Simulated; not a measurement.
# Ni2H8Ga4, r2SCAN: a self-consistent calculation at fixed positions

Program: an electronic-structure code (development build), plane waves with its own PAW datasets. The cell is a known structure type with other elements put in, then strained and with its atoms displaced. It was generated, and needn't be a real material.

## Input

Lengths are in Å, energies in eV and positions fractional. Keys for the starting density, mixing and convergence are left out.

```yaml
crystal:
  lattice:
    - [4.953319, 0.104667, 0.096598]
    - [0.104667, 4.924778, -0.142214]
    - [0.140827, -0.20733, 7.278742]
  atoms:
    - { symbol: Ni, position: [0.99471, 0.987155, 0.002582] }
    - { symbol: Ni, position: [0.474747, 0.50781, 0.504207] }
    - { symbol: H, position: [0.188954, 0.210998, 0.012866] }
    - { symbol: H, position: [0.301518, 0.703015, 0.502303] }
    - { symbol: H, position: [0.796527, 0.796181, 0.001189] }
    - { symbol: H, position: [0.703156, 0.309998, 0.501244] }
    - { symbol: H, position: [0.008091, 0.001635, 0.194229] }
    - { symbol: H, position: [0.480621, 0.489144, 0.684907] }
    - { symbol: H, position: [0.505076, 0.477437, 0.315375] }
    - { symbol: H, position: [0.99281, 0.000341, 0.793056] }
    - { symbol: Ga, position: [0.990065, 0.502006, 0.263311] }
    - { symbol: Ga, position: [0.998755, 0.511411, 0.743856] }
    - { symbol: Ga, position: [0.509468, 0.984236, 0.255514] }
    - { symbol: Ga, position: [0.514634, 0.004776, 0.713428] }
kpoints:
  mp_grid: { grid: [4, 4, 3], shift: [0.0, 0.0, 0.0] }
magnetization:
  spin_polarized: false
scf:
  occupations: { method: cold, width: 0.0295 }
  lower_state_search: "off"
hamiltonian:
  pseudopotentials: { kind: paw }
  xc: r2scan
basis:
  ecutwfc: 500
```

## Result

- Free energy: -26972.3236 eV per cell, -1926.5945 eV per atom (its zero depends on the PAW datasets)
- Energy extrapolated to zero smearing: -26972.3238 eV per cell
- Valence electrons: 96
- k-points at the start of the run: 26
- Spin: not polarised

Electrons near each atom are the smooth valence density's integral over a sphere (radii in Å: Ni 1.38, H 0.66, Ga 1.40). The spheres may overlap, only waves up to 11 Å⁻¹ are summed, and the values aren't ionic charges.

| Atom | Electrons |
|---|---|
| Ni 1 | 18.45 |
| Ni 2 | 18.90 |
| H 3 | 0.67 |
| H 4 | 0.88 |
| H 5 | 0.75 |
| H 6 | 0.70 |
| H 7 | 0.75 |
| H 8 | 0.81 |
| H 9 | 0.77 |
| H 10 | 0.67 |
| Ga 11 | 11.59 |
| Ga 12 | 11.57 |
| Ga 13 | 11.58 |
| Ga 14 | 11.58 |

Long-wave Fourier components of the smooth valence density, as its integral over the cell times exp(-iG·r), in electrons:

| h k l | d, Å | Re | Im |
|---|---|---|---|
| 0 0 1 | 7.265 | -4.76 | -0.12 |
| 1 0 0 | 4.947 | 0.27 | 0.37 |
| 0 1 0 | 4.915 | -0.19 | 3.60 |
| 0 1 -1 | 4.186 | 31.0 | 1.40 |
| 1 0 1 | 4.169 | 34.7 | 2.41 |
| 1 0 -1 | 4.014 | 33.7 | 3.01 |
| 0 1 1 | 3.965 | 31.7 | -0.38 |
| 0 0 2 | 3.633 | -8.18 | -4.33 |
| 1 1 0 | 3.566 | -6.78 | 4.31 |
| 1 -1 0 | 3.412 | -6.53 | 2.93 |
| 1 1 -1 | 3.218 | 3.46 | -0.69 |
| 1 1 1 | 3.185 | -1.88 | 0.32 |
| 1 -1 1 | 3.174 | 6.95 | -3.34 |
| 1 -1 -1 | 3.010 | 5.53 | -3.64 |

This state isn't known to be the ground state.
